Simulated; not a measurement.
# Ag9Al4, a composed functional: a self-consistent calculation at fixed positions

Program: an electronic-structure code (development build), plane waves with its own PAW datasets. The cell is a known structure type with other elements put in, at an estimated volume. It was generated, and needn't be a real material.

## Input

Lengths are in Å, energies in eV and positions fractional. Keys for the starting density, mixing and convergence are left out.

```yaml
crystal:
  lattice:
    - [0.0, 5.175384, 0.0]
    - [-9.122264, -2.587692, 5.950506]
    - [1.895674, 0.0, 5.950506]
  atoms:
    - { symbol: Ag, position: [0.7674, 0.5348, 0.8432] }
    - { symbol: Ag, position: [0.2326, 0.4652, 0.1568] }
    - { symbol: Al, position: [0.8495, 0.699, 0.214] }
    - { symbol: Al, position: [0.1505, 0.301, 0.786] }
    - { symbol: Ag, position: [0.9137, 0.8274, 0.6416] }
    - { symbol: Ag, position: [0.0863, 0.1726, 0.3584] }
    - { symbol: Ag, position: [0.5436, 0.0872, 0.6738] }
    - { symbol: Ag, position: [0.4564, 0.9128, 0.3262] }
    - { symbol: Al, position: [0.6147, 0.2294, 0.0642] }
    - { symbol: Al, position: [0.3853, 0.7706, 0.9358] }
    - { symbol: Ag, position: [0.692, 0.384, 0.472] }
    - { symbol: Ag, position: [0.308, 0.616, 0.528] }
    - { symbol: Ag, position: [0.0, 0.0, 0.0] }
kpoints:
  mp_grid: { grid: [4, 2, 3], shift: [0.0, 0.5, 0.0] }
magnetization:
  spin_polarized: false
scf:
  occupations: { method: fermi_dirac }
  lower_state_search: "off"
hamiltonian:
  pseudopotentials: { kind: paw }
  xc: { exchange: r2scan, correlation: pbe }
basis:
  ecutwfc: 500
```

## Result

- Free energy: -70584.1302 eV per cell, -5429.5485 eV per atom (its zero depends on the PAW datasets)
- Energy extrapolated to zero smearing: -70584.0357 eV per cell
- Valence electrons: 183
- k-points at the start of the run: 12
- Spin: not polarised

Electrons near each atom are the smooth valence density's integral over a sphere (radii in Å: Ag 1.40, Al 1.40). The spheres may overlap, only waves up to 11 Å⁻¹ are summed, and the values aren't ionic charges.

| Atom | Electrons |
|---|---|
| Ag 1 | 17.82 |
| Ag 2 | 17.82 |
| Al 3 | 1.56 |
| Al 4 | 1.56 |
| Ag 5 | 17.81 |
| Ag 6 | 17.81 |
| Ag 7 | 17.81 |
| Ag 8 | 17.81 |
| Al 9 | 1.57 |
| Al 10 | 1.57 |
| Ag 11 | 17.81 |
| Ag 12 | 17.81 |
| Ag 13 | 17.81 |

Long-wave Fourier components of the smooth valence density, as its integral over the cell times exp(-iG·r), in electrons:

| h k l | d, Å | Re | Im |
|---|---|---|---|
| 0 1 0 | 10.498 | 2.65 | 0.00 |
| 0 0 1 | 6.020 | -30.3 | 0.00 |
| 0 1 1 | 5.950 | -15.2 | 0.00 |
| 0 2 0 | 5.249 | 40.4 | 0.00 |
| 1 0 0 | 5.025 | 4.23 | 0.00 |
| 1 -1 0 | 5.025 | 4.22 | 0.00 |
| 0 1 -1 | 4.709 | 15.4 | 0.00 |
| 0 2 1 | 4.611 | 48.9 | 0.00 |
| 1 -2 0 | 4.161 | 9.07 | 0.00 |
| 1 1 0 | 4.161 | 9.05 | 0.00 |
| 1 0 1 | 3.985 | -13.6 | 0.00 |
| 1 -1 -1 | 3.985 | -13.6 | 0.00 |
| 1 -1 1 | 3.742 | 58.4 | 0.00 |
| 1 0 -1 | 3.742 | 58.4 | 0.00 |

This state isn't known to be the ground state.
